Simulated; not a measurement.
# FeSnF6, PBE +U: a self-consistent calculation at fixed positions

Program: an electronic-structure code (development build), plane waves with its own PAW datasets. The cell is a known structure type with other elements put in, at an estimated volume. It was generated, and needn't be a real material.

## Input

Lengths are in Å, energies in eV and positions fractional. Keys for the starting density, mixing and convergence are left out.

```yaml
crystal:
  lattice:
    - [2.560928, 4.435655, 0.0]
    - [-2.560928, 4.435655, 0.0]
    - [-2.560928, 1.478548, 4.560828]
  atoms:
    - { symbol: Fe, position: [0.5, 0.0, 0.5] }
    - { symbol: Sn, position: [0.0, 0.0, 0.0] }
    - { symbol: F, position: [0.421, 0.56, 0.249] }
    - { symbol: F, position: [0.019, 0.172, 0.249] }
    - { symbol: F, position: [0.809, 0.77, 0.249] }
    - { symbol: F, position: [0.579, 0.44, 0.751] }
    - { symbol: F, position: [0.981, 0.828, 0.751] }
    - { symbol: F, position: [0.191, 0.23, 0.751] }
kpoints:
  mp_grid: { grid: [4, 5, 4], shift: [0.5, 0.5, 0.5] }
magnetization:
  spin_polarized: true
scf:
  occupations: { method: gaussian, width: 0.2618 }
hamiltonian:
  pseudopotentials: { kind: paw }
  xc: pbe
  hubbard:
    projectors: all-electron-ortho-atomic
    sites: [{ species: Fe, l: d, u_eff: 4.4 }, { species: F, l: p, u_eff: 0.0 }]
    v: [{ species: [Fe, F], l: [d, p], v: 1.58, r_cut: 2.79 }]
basis:
  ecutwfc: 420
```

## Result

- Free energy: -15354.4013 eV per cell, -1919.3002 eV per atom (its zero depends on the PAW datasets)
- Energy extrapolated to zero smearing: -15354.4013 eV per cell
- Valence electrons: 72
- k-points at the start of the run: 40
- Spin: collinear
- Total spin moment of the cell: about 4.0 μB

Electrons near each atom are the smooth valence density's integral over a sphere (radii in Å: Fe 1.40, Sn 1.40, F 0.96). The spheres may overlap, only waves up to 11 Å⁻¹ are summed, and the values aren't ionic charges. The spin moments are the program's own, from other spheres that don't overlap.

| Atom | Electrons | Spin moment, μB |
|---|---|---|
| Fe 1 | 14.53 | 3.62 |
| Sn 2 | 13.10 | 0.00 |
| F 3 | 6.72 | 0.02 |
| F 4 | 6.72 | 0.02 |
| F 5 | 6.72 | 0.02 |
| F 6 | 6.72 | 0.02 |
| F 7 | 6.72 | 0.02 |
| F 8 | 6.72 | 0.02 |

Long-wave Fourier components of the smooth valence density, as its integral over the cell times exp(-iG·r), in electrons:

| h k l | d, Å | Re | Im |
|---|---|---|---|
| 0 0 1 | 4.561 | -2.56 | 0.00 |
| 1 1 0 | 4.220 | 3.03 | 0.00 |
| 0 1 1 | 4.220 | 3.00 | 0.00 |
| 1 0 0 | 4.220 | 3.05 | 0.00 |
| 0 1 0 | 3.722 | 17.6 | 0.00 |
| 1 0 -1 | 3.722 | 17.6 | 0.00 |
| 1 1 1 | 3.722 | 17.5 | 0.00 |
| 0 1 2 | 2.709 | 21.4 | 0.00 |
| 1 1 -1 | 2.709 | 21.4 | 0.00 |
| 1 0 1 | 2.709 | 21.4 | 0.00 |
| 1 2 1 | 2.561 | 4.16 | 0.00 |
| 1 -1 -1 | 2.561 | 4.17 | 0.00 |
| 2 1 0 | 2.561 | 4.08 | 0.00 |
| 0 1 -1 | 2.329 | -7.69 | 0.00 |

This state isn't known to be the ground state.
